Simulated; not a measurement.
# Mo2Ta2N2, a composed functional: a self-consistent calculation at fixed positions

Program: an electronic-structure code (development build), plane waves with its own PAW datasets. The cell is strained, with displaced atoms. It was generated, and needn't be a real material.

## Input

Lengths are in Å, energies in eV and positions fractional. Keys for the starting density, mixing and convergence are left out.

```yaml
crystal:
  lattice:
    - [3.129037, -0.000282, 0.00228]
    - [-0.000282, 3.095327, 0.001163]
    - [0.005773, 0.002943, 7.898995]
  atoms:
    - { symbol: Mo, position: [0.015414, 0.514587, 0.891787], spin: 2.0 }
    - { symbol: Mo, position: [0.541529, 0.965, 0.096735], spin: 2.0 }
    - { symbol: Ta, position: [0.996249, 0.457596, 0.330136] }
    - { symbol: Ta, position: [0.502813, 0.99621, 0.665729] }
    - { symbol: "N", position: [0.994871, 0.504124, 0.60955] }
    - { symbol: "N", position: [0.463912, 0.994594, 0.375015] }
kpoints:
  mp_grid: { grid: [4, 4, 1], shift: [0, 0, 0] }
magnetization:
  spin_polarized: true
scf:
  occupations: { method: gaussian, width: 0.1157 }
hamiltonian:
  pseudopotentials: { kind: paw }
  xc:
    exchange: pbe
    correlation: pbe
    exx: { coeff: 0.206, omega: 0.21 }
basis:
  ecutwfc: 420
```

## Result

The hybrid ran on the mesh above. Its free energy and density were then corrected to a 6×6×3 mesh, by adding the change that a PBE run showed between the two meshes.

- Free energy: -30552.7023 eV per cell, -5092.1171 eV per atom (its zero depends on the PAW datasets)
- Valence electrons: 64
- k-points at the start of the run: 10
- Spin: collinear
- Total spin moment of the cell: about 0.2 μB

Electrons near each atom are the smooth valence density's integral over a sphere (radii in Å: Mo 1.40, Ta 1.40, N 1.02). The spheres may overlap, only waves up to 11 Å⁻¹ are summed, and the values aren't ionic charges. The spin moments are the program's own, from other spheres that don't overlap.

| Atom | Electrons | Spin moment, μB |
|---|---|---|
| Mo 1 | 12.90 | 0.03 |
| Mo 2 | 12.88 | 0.04 |
| Ta 3 | 11.44 | 0.04 |
| Ta 4 | 11.37 | 0.01 |
| N 5 | 5.06 | 0.00 |
| N 6 | 5.08 | 0.00 |

Long-wave Fourier components of the smooth valence density, as its integral over the cell times exp(-iG·r), in electrons:

| h k l | d, Å | Re | Im |
|---|---|---|---|
| 0 0 1 | 7.899 | 2.02 | 0.25 |
| 0 0 2 | 3.950 | -2.49 | 0.26 |
| 1 0 0 | 3.129 | 0.33 | 0.91 |
| 0 1 0 | 3.095 | 0.08 | 1.06 |
| 1 0 1 | 2.911 | 0.72 | 3.52 |
| 1 0 -1 | 2.908 | -1.27 | -0.78 |
| 0 1 1 | 2.883 | -0.92 | -0.02 |
| 0 1 -1 | 2.881 | 1.24 | 4.88 |
| 0 0 3 | 2.633 | 9.61 | 0.41 |
| 1 0 2 | 2.454 | 2.33 | 14.5 |
| 1 0 -2 | 2.451 | -3.21 | -13.9 |
| 0 1 2 | 2.437 | 2.22 | -12.7 |
| 0 1 -2 | 2.435 | -1.51 | 15.1 |
| 1 -1 0 | 2.201 | -22.4 | 2.91 |

This state isn't known to be the ground state.
